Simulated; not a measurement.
# F6NaTl2Re, ωPBEh: a self-consistent calculation at fixed positions

Program: an electronic-structure code (development build), plane waves with its own PAW datasets. The cell is a known structure type with other elements put in, at an estimated volume. It was generated, and needn't be a real material.

## Input

Lengths are in Å, energies in eV and positions fractional. Keys for the starting density, mixing and convergence are left out.

```yaml
crystal:
  lattice:
    - [0.0, 4.366334, 4.366334]
    - [4.366334, 0.0, 4.366334]
    - [4.366334, 4.366334, 0.0]
  atoms:
    - { symbol: F, position: [0.773, 0.227, 0.227] }
    - { symbol: F, position: [0.227, 0.773, 0.227] }
    - { symbol: F, position: [0.227, 0.773, 0.773] }
    - { symbol: F, position: [0.773, 0.227, 0.773] }
    - { symbol: F, position: [0.227, 0.227, 0.773] }
    - { symbol: F, position: [0.773, 0.773, 0.227] }
    - { symbol: Na, position: [0.5, 0.5, 0.5] }
    - { symbol: Tl, position: [0.25, 0.25, 0.25] }
    - { symbol: Tl, position: [0.75, 0.75, 0.75] }
    - { symbol: Re, position: [0.0, 0.0, 0.0] }
kpoints:
  mp_grid: { grid: [2, 2, 2], shift: [0, 0, 0] }
magnetization:
  spin_polarized: false
scf:
  occupations: { method: fermi_dirac, width: 0.0267 }
hamiltonian:
  pseudopotentials: { kind: paw }
  xc: wpbeh
basis:
  ecutwfc: 420
```

## Result

The hybrid ran on the mesh above. Its free energy and density were then corrected to a 4×4×4 mesh, by adding the change that a PBE run showed between the two meshes.

- Free energy: -40069.0941 eV per cell, -4006.9094 eV per atom (its zero depends on the PAW datasets)
- Valence electrons: 92
- k-points at the start of the run: 3
- Spin: not polarised

Electrons near each atom are the smooth valence density's integral over a sphere (radii in Å: F 0.96, Na 1.40, Tl 1.40, Re 1.40). The spheres may overlap, only waves up to 11 Å⁻¹ are summed, and the values aren't ionic charges.

| Atom | Electrons |
|---|---|
| F 1 | 6.77 |
| F 2 | 6.77 |
| F 3 | 6.77 |
| F 4 | 6.77 |
| F 5 | 6.77 |
| F 6 | 6.77 |
| Na 7 | 8.27 |
| Tl 8 | 11.06 |
| Tl 9 | 11.06 |
| Re 10 | 14.20 |

Long-wave Fourier components of the smooth valence density, as its integral over the cell times exp(-iG·r), in electrons:

| h k l | d, Å | Re | Im |
|---|---|---|---|
| 0 0 1 | 5.042 | 9.55 | 0.00 |
| 0 1 0 | 5.042 | 9.55 | 0.00 |
| 1 0 0 | 5.042 | 9.55 | 0.00 |
| 1 1 1 | 5.042 | 9.55 | 0.00 |
| 0 1 1 | 4.366 | 13.1 | 0.00 |
| 1 0 1 | 4.366 | 13.1 | 0.00 |
| 1 1 0 | 4.366 | 13.1 | 0.00 |
| 0 1 -1 | 3.087 | 19.1 | 0.00 |
| 1 0 -1 | 3.087 | 19.1 | 0.00 |
| 1 1 2 | 3.087 | 19.1 | 0.00 |
| 1 2 1 | 3.087 | 19.1 | 0.00 |
| 1 -1 0 | 3.087 | 19.1 | 0.00 |
| 2 1 1 | 3.087 | 19.1 | 0.00 |
| 0 1 2 | 2.633 | -0.57 | 0.00 |

This state isn't known to be the ground state.
